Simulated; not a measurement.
# Eu2Be2As2, PBE +U: a self-consistent calculation at fixed positions

Program: an electronic-structure code (development build), plane waves with its own PAW datasets. The cell is a known structure type with other elements put in, then strained and with its atoms displaced. It was generated, and needn't be a real material.

## Input

Lengths are in Å, energies in eV and positions fractional. Keys for the starting density, mixing and convergence are left out.

```yaml
crystal:
  lattice:
    - [4.285237, -0.012376, -0.068629]
    - [-2.153337, 3.386928, -0.022598]
    - [-0.160756, -0.153935, 9.741327]
  atoms:
    - { symbol: Eu, position: [0.013652, 0.065961, 0.001711], spin: 7, spin_axis: [-0.0165, -0.0158, 0.99974] }
    - { symbol: Eu, position: [0.963106, 0.929606, 0.500914], spin: -7, spin_axis: [-0.0165, -0.0158, 0.99974] }
    - { symbol: Be, position: [0.373496, 0.73847, 0.799298] }
    - { symbol: Be, position: [0.667235, 0.322427, 0.26059] }
    - { symbol: As, position: [0.280671, 0.637904, 0.249036] }
    - { symbol: As, position: [0.626827, 0.250048, 0.759092] }
kpoints:
  mp_grid: { grid: [5, 5, 2], shift: [0.5, 0.5, 0.0] }
magnetization:
  noncollinear: true
  spin_orbit: false
scf:
  occupations: { method: fermi_dirac }
hamiltonian:
  pseudopotentials: { kind: paw }
  xc: pbe
  hubbard:
    projectors: all-electron-ortho-atomic
    sites: [{ species: Eu, l: f, u_eff: 2.35 }]
basis:
  ecutwfc: 420
```

## Result

- Free energy: -27432.3943 eV per cell, -4572.0657 eV per atom (its zero depends on the PAW datasets)
- Energy extrapolated to zero smearing: -27432.3482 eV per cell
- Valence electrons: 68
- k-points at the start of the run: 50
- Spin: spinor wavefunctions
- Total spin moment of the cell: about (0.2, 0.2, -14.9) μB

Electrons near each atom are the smooth valence density's integral over a sphere (radii in Å: Eu 1.40, Be 1.31, As 1.40). The spheres may overlap, only waves up to 11 Å⁻¹ are summed, and the values aren't ionic charges. The spin moments are the program's own, under a smooth weight round each atom that overlaps its neighbours', so an atom can show some of a neighbour's spin and they needn't add up to the total.

| Atom | Electrons | Spin moment (x, y, z), μB |
|---|---|---|
| Eu 1 | 14.84 | 0.11, 0.10, -6.53 |
| Eu 2 | 14.79 | 0.11, 0.10, -6.57 |
| Be 3 | 2.41 | 0.00, 0.00, -0.10 |
| Be 4 | 1.78 | 0.00, 0.00, -0.06 |
| As 5 | 14.13 | 0.00, 0.00, 0.01 |
| As 6 | 14.28 | 0.00, 0.00, 0.01 |

Eigenvalues of the Hubbard occupation matrices (spin and orbital together):

- Eu 1 4f: 0.00 0.00 0.00 0.00 0.00 0.00 0.00 0.97 0.97 0.98 0.98 0.99 0.99 0.99
- Eu 2 4f: 0.00 0.00 0.00 0.00 0.00 0.00 0.00 0.98 0.98 0.98 0.99 0.99 0.99 0.99

Long-wave Fourier components of the smooth valence density, as its integral over the cell times exp(-iG·r), in electrons:

| h k l | d, Å | Re | Im |
|---|---|---|---|
| 0 0 1 | 9.733 | 1.36 | -0.17 |
| 0 0 2 | 4.867 | -1.08 | 1.82 |
| 1 -1 0 | 3.629 | 5.45 | 2.15 |
| 1 0 0 | 3.607 | 11.0 | -1.26 |
| 1 0 -1 | 3.433 | 17.1 | 2.47 |
| 1 -1 -1 | 3.412 | -16.0 | 6.77 |
| 1 -1 1 | 3.389 | 14.1 | 4.53 |
| 0 1 0 | 3.379 | 12.2 | -2.26 |
| 1 0 1 | 3.334 | -17.6 | -8.91 |
| 0 0 3 | 3.244 | -2.40 | 0.17 |
| 0 1 -1 | 3.225 | -17.2 | -16.0 |
| 0 1 1 | 3.160 | 17.2 | -1.72 |
| 1 0 -2 | 2.962 | 29.2 | 5.33 |
| 1 -1 -2 | 2.924 | 31.4 | 1.66 |

This state isn't known to be the ground state.
